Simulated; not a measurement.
# Ge2Li2Al2Sn2Nb2Rh2, PBE: a self-consistent calculation at fixed positions

Program: an electronic-structure code (development build), plane waves with its own PAW datasets. The cell is a stack of two films. It was generated, and needn't be a real material.

## Input

Lengths are in Å, energies in eV and positions fractional. Keys for the starting density, mixing and convergence are left out.

```yaml
crystal:
  lattice:
    - [4.418709, -0.011793, -0.042671]
    - [-2.199141, -3.648635, 0.044415]
    - [-0.144063, -0.089977, 14.584818]
  atoms:
    - { symbol: Ge, position: [0.090386, 0.821764, 0.113068] }
    - { symbol: Ge, position: [0.420535, 0.483268, 0.348646] }
    - { symbol: Li, position: [0.414544, 0.48447, 0.175897] }
    - { symbol: Li, position: [0.751027, 0.155858, 0.402548] }
    - { symbol: Al, position: [0.780384, 0.175095, 0.062979] }
    - { symbol: Al, position: [0.090969, 0.810104, 0.288599] }
    - { symbol: Sn, position: [0.930715, 0.930425, 0.502202] }
    - { symbol: Sn, position: [0.275518, 0.617731, 0.754481] }
    - { symbol: Nb, position: [0.941683, 0.943074, 0.691146] }
    - { symbol: Nb, position: [0.233607, 0.595652, 0.941066] }
    - { symbol: Rh, position: [0.279881, 0.625134, 0.562867] }
    - { symbol: Rh, position: [0.608096, 0.306913, 0.815612] }
kpoints:
  mp_grid: { grid: [5, 5, 2], shift: [0.5, 0.0, 0.0] }
magnetization:
  spin_polarized: false
scf:
  occupations: { method: gaussian, width: 0.1176 }
  lower_state_search: "off"
hamiltonian:
  pseudopotentials: { kind: paw }
  xc: pbe
basis:
  ecutwfc: 420
```

## Result

- Free energy: -44029.2834 eV per cell, -3669.1070 eV per atom (its zero depends on the PAW datasets)
- Energy extrapolated to zero smearing: -44029.2482 eV per cell
- Valence electrons: 128
- k-points at the start of the run: 26
- Spin: not polarised

Electrons near each atom are the smooth valence density's integral over a sphere (radii in Å: Ge 1.40, Li 1.40, Al 1.40, Sn 1.40, Nb 1.40, Rh 1.40). The spheres may overlap, only waves up to 11 Å⁻¹ are summed, and the values aren't ionic charges.

| Atom | Electrons |
|---|---|
| Ge 1 | 13.13 |
| Ge 2 | 13.02 |
| Li 3 | 2.90 |
| Li 4 | 3.35 |
| Al 5 | 2.18 |
| Al 6 | 2.05 |
| Sn 7 | 12.53 |
| Sn 8 | 12.81 |
| Nb 9 | 11.30 |
| Nb 10 | 11.06 |
| Rh 11 | 16.22 |
| Rh 12 | 16.21 |

Long-wave Fourier components of the smooth valence density, as its integral over the cell times exp(-iG·r), in electrons:

| h k l | d, Å | Re | Im |
|---|---|---|---|
| 0 0 1 | 14.582 | -11.5 | 23.6 |
| 0 0 2 | 7.291 | -2.98 | -0.04 |
| 0 0 3 | 4.861 | -12.4 | -13.3 |
| 1 0 0 | 3.790 | 2.75 | -24.8 |
| 1 -1 0 | 3.772 | 4.10 | 8.07 |
| 1 0 -1 | 3.678 | 0.04 | 0.13 |
| 1 -1 -1 | 3.672 | -11.6 | -5.30 |
| 1 0 1 | 3.659 | -1.56 | -2.25 |
| 0 1 0 | 3.654 | -16.6 | 21.6 |
| 0 0 4 | 3.646 | -1.07 | -18.3 |
| 1 -1 1 | 3.631 | -23.8 | -31.4 |
| 0 1 1 | 3.555 | -1.92 | -7.98 |
| 0 1 -1 | 3.534 | -4.32 | -1.73 |
| 1 -1 -2 | 3.382 | 0.06 | 8.54 |

This state isn't known to be the ground state.
